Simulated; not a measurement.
# P4Cu4Li2, PBE: a self-consistent calculation at fixed positions

Program: an electronic-structure code (development build), plane waves with its own PAW datasets. The cell is a slab in vacuum. It was generated, and needn't be a real material.

## Input

Lengths are in Å, energies in eV and positions fractional. Keys for the starting density, mixing and convergence are left out.

```yaml
crystal:
  lattice:
    - [3.908048, 0.0, 0.0]
    - [0.007015, 3.910907, 0.0]
    - [0.0, 0.0, 21.698917]
  atoms:
    - { symbol: P, position: [0.837721, 0.819152, 0.193304] }
    - { symbol: P, position: [0.339258, 0.268071, 0.418015] }
    - { symbol: P, position: [0.813024, 0.801621, 0.089984] }
    - { symbol: P, position: [0.330724, 0.323858, 0.309514] }
    - { symbol: Cu, position: [0.790923, 0.298365, 0.029204] }
    - { symbol: Cu, position: [0.31143, 0.819334, 0.246607] }
    - { symbol: Cu, position: [0.274739, 0.764782, 0.029318] }
    - { symbol: Cu, position: [0.778324, 0.295219, 0.249466] }
    - { symbol: Li, position: [0.324633, 0.314156, 0.139971] }
    - { symbol: Li, position: [0.816011, 0.81463, 0.371236] }
kpoints:
  mp_grid: { grid: [5, 5, 1], shift: [0.0, 0.0, 0.0] }
magnetization:
  spin_polarized: false
scf:
  occupations: { method: fermi_dirac }
  lower_state_search: "off"
hamiltonian:
  pseudopotentials: { kind: paw }
  xc: pbe
basis:
  ecutwfc: 420
```

## Result

- Free energy: -29932.7593 eV per cell, -2993.2759 eV per atom (its zero depends on the PAW datasets)
- Energy extrapolated to zero smearing: -29932.7027 eV per cell
- Valence electrons: 102
- k-points at the start of the run: 13
- Spin: not polarised

Electrons near each atom are the smooth valence density's integral over a sphere (radii in Å: P 1.39, Cu 1.40, Li 1.40). The spheres may overlap, only waves up to 11 Å⁻¹ are summed, and the values aren't ionic charges.

| Atom | Electrons |
|---|---|
| P 1 | 4.91 |
| P 2 | 4.08 |
| P 3 | 4.76 |
| P 4 | 4.69 |
| Cu 5 | 18.43 |
| Cu 6 | 18.94 |
| Cu 7 | 18.45 |
| Cu 8 | 18.96 |
| Li 9 | 2.51 |
| Li 10 | 2.40 |

Long-wave Fourier components of the smooth valence density, as its integral over the cell times exp(-iG·r), in electrons:

| h k l | d, Å | Re | Im |
|---|---|---|---|
| 0 0 1 | 21.699 | 37.2 | -63.3 |
| 0 0 2 | 10.850 | -5.63 | -14.3 |
| 0 0 3 | 7.233 | 28.5 | 9.55 |
| 0 0 4 | 5.425 | 52.3 | -20.5 |
| 0 0 5 | 4.340 | 22.5 | -56.6 |
| 0 1 0 | 3.911 | -0.56 | -0.27 |
| 1 0 0 | 3.908 | -1.99 | 0.80 |
| 0 1 1 | 3.849 | -3.12 | 2.64 |
| 0 1 -1 | 3.849 | -1.67 | 6.41 |
| 1 0 1 | 3.846 | 4.30 | 5.66 |
| 1 0 -1 | 3.846 | 2.38 | -0.48 |
| 0 1 2 | 3.679 | -0.54 | 1.48 |
| 0 1 -2 | 3.679 | -9.38 | 1.34 |
| 1 0 2 | 3.677 | 6.95 | -3.39 |

This state isn't known to be the ground state.
